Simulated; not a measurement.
# Pt2F8, PBE: a self-consistent calculation at fixed positions

Program: an electronic-structure code (development build), plane waves with its own PAW datasets. The cell is strained, with displaced atoms. It was generated, and needn't be a real material.

## Input

Lengths are in Å, energies in eV and positions fractional. Keys for the starting density, mixing and convergence are left out.

```yaml
crystal:
  lattice:
    - [0.186791, 4.462775, 3.025383]
    - [-0.109501, -4.502222, 3.089498]
    - [4.823947, 0.172753, -2.992558]
  atoms:
    - { symbol: Pt, position: [0.006831, 0.987019, 0.012226] }
    - { symbol: Pt, position: [0.730983, 0.25035, 0.514356] }
    - { symbol: F, position: [0.302246, 0.011152, 0.315349] }
    - { symbol: F, position: [0.702901, 0.958478, 0.672759] }
    - { symbol: F, position: [0.731781, 0.938343, 0.185145] }
    - { symbol: F, position: [0.727996, 0.527389, 0.809167] }
    - { symbol: F, position: [0.811163, 0.529361, 0.353558] }
    - { symbol: F, position: [0.176928, 0.427564, 0.676518] }
    - { symbol: F, position: [0.16722, 0.394171, 0.163265] }
    - { symbol: F, position: [0.253858, 0.024405, 0.830544] }
kpoints:
  mp_grid: { grid: [4, 4, 4], shift: [0.5, 0.5, 0.5] }
magnetization:
  spin_polarized: false
scf:
  occupations: { method: fermi_dirac }
  lower_state_search: "off"
hamiltonian:
  pseudopotentials: { kind: paw }
  xc: pbe
basis:
  ecutwfc: 420
```

## Result

- Free energy: -31501.9439 eV per cell, -3150.1944 eV per atom (its zero depends on the PAW datasets)
- Energy extrapolated to zero smearing: -31501.9351 eV per cell
- Valence electrons: 92
- k-points at the start of the run: 32
- Spin: not polarised

Electrons near each atom are the smooth valence density's integral over a sphere (radii in Å: Pt 1.40, F 0.96). The spheres may overlap, only waves up to 11 Å⁻¹ are summed, and the values aren't ionic charges.

| Atom | Electrons |
|---|---|
| Pt 1 | 17.48 |
| Pt 2 | 17.26 |
| F 3 | 6.72 |
| F 4 | 6.64 |
| F 5 | 6.71 |
| F 6 | 6.76 |
| F 7 | 6.60 |
| F 8 | 6.58 |
| F 9 | 6.70 |
| F 10 | 6.69 |

Long-wave Fourier components of the smooth valence density, as the integral over the cell of the density times exp(-iG·r), in electrons:

| h k l | d, Å | Re | Im |
|---|---|---|---|
| 0 0 1 | 4.854 | -0.99 | 0.87 |
| 1 0 0 | 4.564 | 14.9 | 13.9 |
| 0 1 -1 | 4.530 | 13.6 | 16.4 |
| 0 1 0 | 4.476 | 14.8 | -14.4 |
| 1 -1 0 | 4.475 | 2.21 | -2.91 |
| 1 0 -1 | 4.352 | 16.2 | -13.3 |
| 1 -1 1 | 3.402 | 26.7 | 0.96 |
| 1 -1 -1 | 3.189 | 25.0 | 0.46 |
| 1 1 -1 | 3.056 | 1.28 | -5.01 |
| 1 0 1 | 2.794 | 9.84 | -14.9 |
| 0 1 -2 | 2.748 | 11.4 | -6.24 |
| 0 1 1 | 2.712 | 11.9 | 7.08 |
| 1 0 -2 | 2.649 | 6.37 | 11.9 |
| 1 -2 1 | 2.631 | 8.50 | 3.60 |

This state isn't known to be the ground state.
